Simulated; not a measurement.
# ZrK2B2O6, a composed functional: a self-consistent calculation at fixed positions

Program: an electronic-structure code (development build), plane waves with its own PAW datasets. The cell is a slab in vacuum. It was generated, and needn't be a real material.

## Input

Lengths are in Å, energies in eV and positions fractional. Keys for the starting density, mixing and convergence are left out.

```yaml
crystal:
  lattice:
    - [5.301608, 0.0, 0.0]
    - [-2.652246, 6.055748, 0.0]
    - [0.0, 0.0, 20.58466137]
  atoms:
    - { symbol: Zr, position: [0.361167, 0.828483, 0.58707118] }
    - { symbol: K, position: [0.253909, 0.604226, 0.41292882] }
    - { symbol: K, position: [0.078548, 0.240786, 0.54004913] }
    - { symbol: B, position: [0.523084, 0.157074, 0.45463736] }
    - { symbol: B, position: [0.798641, 0.703699, 0.4986379] }
    - { symbol: O, position: [0.313617, 0.190721, 0.42536653] }
    - { symbol: O, position: [0.495508, 0.098638, 0.52324745] }
    - { symbol: O, position: [0.765679, 0.177599, 0.42368028] }
    - { symbol: O, position: [0.810256, 0.749698, 0.4341449] }
    - { symbol: O, position: [0.000156, 0.670145, 0.53293148] }
    - { symbol: O, position: [0.554365, 0.666234, 0.53196164] }
kpoints:
  mp_grid: { grid: [4, 3, 1], shift: [0.0, 0.5, 0.0] }
magnetization:
  spin_polarized: false
scf:
  occupations: { method: fermi_dirac }
  lower_state_search: "off"
hamiltonian:
  pseudopotentials: { kind: paw }
  xc: { exchange: r2scan, correlation: pbe }
efield:
  axis: 3
  dipole_correction: true
  amplitude: 0.014
basis:
  ecutwfc: 500
```

## Result

- Free energy: -11007.9907 eV per cell, -1000.7264 eV per atom (its zero depends on the PAW datasets)
- Energy extrapolated to zero smearing: -11007.8895 eV per cell
- Valence electrons: 72
- k-points at the start of the run: 7
- Spin: not polarised

Electrons near each atom are the smooth valence density's integral over a sphere (radii in Å: Zr 1.40, K 1.40, B 1.15, O 0.95). The spheres may overlap, only waves up to 11 Å⁻¹ are summed, and the values aren't ionic charges.

| Atom | Electrons |
|---|---|
| Zr 1 | 9.92 |
| K 2 | 7.82 |
| K 3 | 7.84 |
| B 4 | 5.03 |
| B 5 | 5.32 |
| O 6 | 5.73 |
| O 7 | 5.80 |
| O 8 | 5.68 |
| O 9 | 5.77 |
| O 10 | 5.88 |
| O 11 | 5.86 |

Long-wave Fourier components of the smooth valence density, as its integral over the cell times exp(-iG·r), in electrons:

| h k l | d, Å | Re | Im |
|---|---|---|---|
| 0 0 1 | 20.585 | -65.6 | -1.90 |
| 0 0 2 | 10.292 | 48.7 | 3.13 |
| 0 0 3 | 6.862 | -26.8 | -2.65 |
| 0 1 0 | 6.056 | 3.35 | 7.56 |
| 0 1 1 | 5.810 | -7.60 | -3.94 |
| 0 1 -1 | 5.810 | 1.76 | -8.89 |
| 0 1 2 | 5.219 | 9.63 | -0.08 |
| 0 1 -2 | 5.219 | -5.87 | 7.25 |
| 0 0 4 | 5.146 | 5.86 | -0.34 |
| 1 -1 0 | 4.857 | -6.78 | 2.84 |
| 1 0 0 | 4.856 | -5.70 | -7.09 |
| 1 -1 1 | 4.727 | 4.98 | -5.07 |
| 1 -1 -1 | 4.727 | 5.61 | 1.09 |
| 1 0 1 | 4.726 | 7.55 | 3.94 |

This state isn't known to be the ground state.
